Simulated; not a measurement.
# Y2Bi4S8, PBE: a self-consistent calculation at fixed positions

Program: an electronic-structure code (development build), plane waves with its own PAW datasets. The cell is a known structure type with other elements put in, then strained and with its atoms displaced. It was generated, and needn't be a real material.

## Input

Lengths are in Å, energies in eV and positions fractional. Keys for the starting density, mixing and convergence are left out.

```yaml
crystal:
  lattice:
    - [0.033654, 5.440677, 5.327046]
    - [5.411687, -0.000969, 5.361669]
    - [5.485568, 5.549181, -0.07485]
  atoms:
    - { symbol: "Y", position: [0.963494, 0.991552, 0.002547] }
    - { symbol: "Y", position: [0.255745, 0.237338, 0.265839] }
    - { symbol: Bi, position: [0.6415, 0.608061, 0.596215] }
    - { symbol: Bi, position: [0.13616, 0.624405, 0.632332] }
    - { symbol: Bi, position: [0.588266, 0.646449, 0.150026] }
    - { symbol: Bi, position: [0.638879, 0.159874, 0.616827] }
    - { symbol: S, position: [0.418667, 0.371543, 0.383827] }
    - { symbol: S, position: [0.405195, 0.860646, 0.876722] }
    - { symbol: S, position: [0.444132, 0.36813, 0.774669] }
    - { symbol: S, position: [0.811336, 0.420119, 0.826396] }
    - { symbol: S, position: [0.82208, 0.418799, 0.373475] }
    - { symbol: S, position: [0.873265, 0.865555, 0.847041] }
    - { symbol: S, position: [0.385462, 0.76152, 0.44962] }
    - { symbol: S, position: [0.874643, 0.817045, 0.454388] }
kpoints:
  mp_grid: { grid: [3, 3, 3], shift: [0.5, 0.0, 0.0] }
magnetization:
  spin_polarized: false
scf:
  occupations: { method: fermi_dirac }
  lower_state_search: "off"
hamiltonian:
  pseudopotentials: { kind: paw }
  xc: pbe
basis:
  ecutwfc: 420
```

## Result

- Free energy: -64490.5342 eV per cell, -4606.4667 eV per atom (its zero depends on the PAW datasets)
- Energy extrapolated to zero smearing: -64490.4169 eV per cell
- Valence electrons: 130
- k-points at the start of the run: 14
- Spin: not polarised

Electrons near each atom are the smooth valence density's integral over a sphere (radii in Å: Y 1.40, Bi 1.40, S 1.32). The spheres may overlap, only waves up to 11 Å⁻¹ are summed, and the values aren't ionic charges.

| Atom | Electrons |
|---|---|
| Y 1 | 8.95 |
| Y 2 | 8.78 |
| Bi 3 | 13.61 |
| Bi 4 | 13.33 |
| Bi 5 | 13.07 |
| Bi 6 | 13.51 |
| S 7 | 5.63 |
| S 8 | 5.38 |
| S 9 | 6.23 |
| S 10 | 5.63 |
| S 11 | 5.86 |
| S 12 | 5.65 |
| S 13 | 6.16 |
| S 14 | 5.56 |

Long-wave Fourier components of the smooth valence density, as its integral over the cell times exp(-iG·r), in electrons:

| h k l | d, Å | Re | Im |
|---|---|---|---|
| 0 0 1 | 6.375 | -20.1 | 13.1 |
| 0 1 0 | 6.262 | -16.6 | 12.9 |
| 1 1 1 | 6.259 | -17.0 | -3.97 |
| 1 0 0 | 6.209 | -15.9 | 15.8 |
| 1 0 1 | 5.494 | 0.18 | 1.78 |
| 0 1 1 | 5.431 | 11.8 | 1.23 |
| 1 1 0 | 5.381 | 9.38 | 1.65 |
| 1 1 2 | 3.901 | 15.2 | -3.86 |
| 0 1 -1 | 3.883 | 18.1 | 0.90 |
| 1 0 -1 | 3.836 | 15.3 | -4.17 |
| 1 -1 0 | 3.825 | 14.0 | -3.79 |
| 1 2 1 | 3.809 | 15.4 | -1.45 |
| 2 1 1 | 3.806 | 11.6 | 4.53 |
| 1 0 2 | 3.342 | 14.4 | 17.9 |

This state isn't known to be the ground state.
